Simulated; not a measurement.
# SrF6Cr, r2SCAN: a self-consistent calculation at fixed positions

Program: an electronic-structure code (development build), plane waves with its own PAW datasets. The cell is strained, with displaced atoms. It was generated, and needn't be a real material.

## Input

Lengths are in Å, energies in eV and positions fractional. Keys for the starting density, mixing and convergence are left out.

```yaml
crystal:
  lattice:
    - [3.604112, 2.015986, 2.21809]
    - [-3.62836, 2.01033, 2.26084]
    - [-0.017022, -4.066358, 2.275385]
  atoms:
    - { symbol: Sr, position: [0.519276, 0.515448, 0.50536] }
    - { symbol: F, position: [0.259047, 0.895407, 0.266482] }
    - { symbol: F, position: [0.288116, 0.265481, 0.899175] }
    - { symbol: F, position: [0.874375, 0.273639, 0.26766] }
    - { symbol: F, position: [0.713027, 0.093989, 0.725926] }
    - { symbol: F, position: [0.138682, 0.732232, 0.739425] }
    - { symbol: F, position: [0.743964, 0.737335, 0.105821] }
    - { symbol: Cr, position: [0.999053, 0.018411, 0.014125] }
kpoints:
  mp_grid: { grid: [4, 4, 4], shift: [0.0, 0.0, 0.0] }
magnetization:
  spin_polarized: false
scf:
  occupations: { method: fermi_dirac, width: 0.1059 }
  lower_state_search: "off"
hamiltonian:
  pseudopotentials: { kind: paw }
  xc: r2scan
basis:
  ecutwfc: 500
```

## Result

- Free energy: -11803.5888 eV per cell, -1475.4486 eV per atom (its zero depends on the PAW datasets)
- Energy extrapolated to zero smearing: -11803.4135 eV per cell
- Valence electrons: 66
- k-points at the start of the run: 36
- Spin: not polarised

Electrons near each atom are the smooth valence density's integral over a sphere (radii in Å: Sr 1.40, F 0.96, Cr 1.40). The spheres may overlap, only waves up to 11 Å⁻¹ are summed, and the values aren't ionic charges.

| Atom | Electrons |
|---|---|
| Sr 1 | 7.94 |
| F 2 | 6.75 |
| F 3 | 6.74 |
| F 4 | 6.75 |
| F 5 | 6.74 |
| F 6 | 6.72 |
| F 7 | 6.78 |
| Cr 8 | 15.21 |

Long-wave Fourier components of the smooth valence density, as its integral over the cell times exp(-iG·r), in electrons:

| h k l | d, Å | Re | Im |
|---|---|---|---|
| 0 1 0 | 4.582 | 12.0 | -0.20 |
| 0 0 1 | 4.545 | 11.8 | -0.85 |
| 1 0 0 | 4.538 | 9.56 | 0.49 |
| 1 -1 0 | 3.616 | 9.30 | -0.25 |
| 1 0 -1 | 3.538 | 9.37 | 2.07 |
| 0 1 -1 | 3.533 | 11.2 | -0.70 |
| 0 1 1 | 2.988 | 13.7 | -1.87 |
| 1 0 1 | 2.961 | 15.7 | -3.69 |
| 1 1 0 | 2.937 | 14.8 | -0.59 |
| 1 -1 -1 | 2.842 | 15.6 | 1.50 |
| 1 -1 1 | 2.817 | 13.3 | -1.25 |
| 1 1 -1 | 2.760 | 13.8 | 1.77 |
| 0 2 0 | 2.291 | -4.56 | -1.65 |
| 0 0 2 | 2.273 | -4.87 | -1.65 |

This state isn't known to be the ground state.
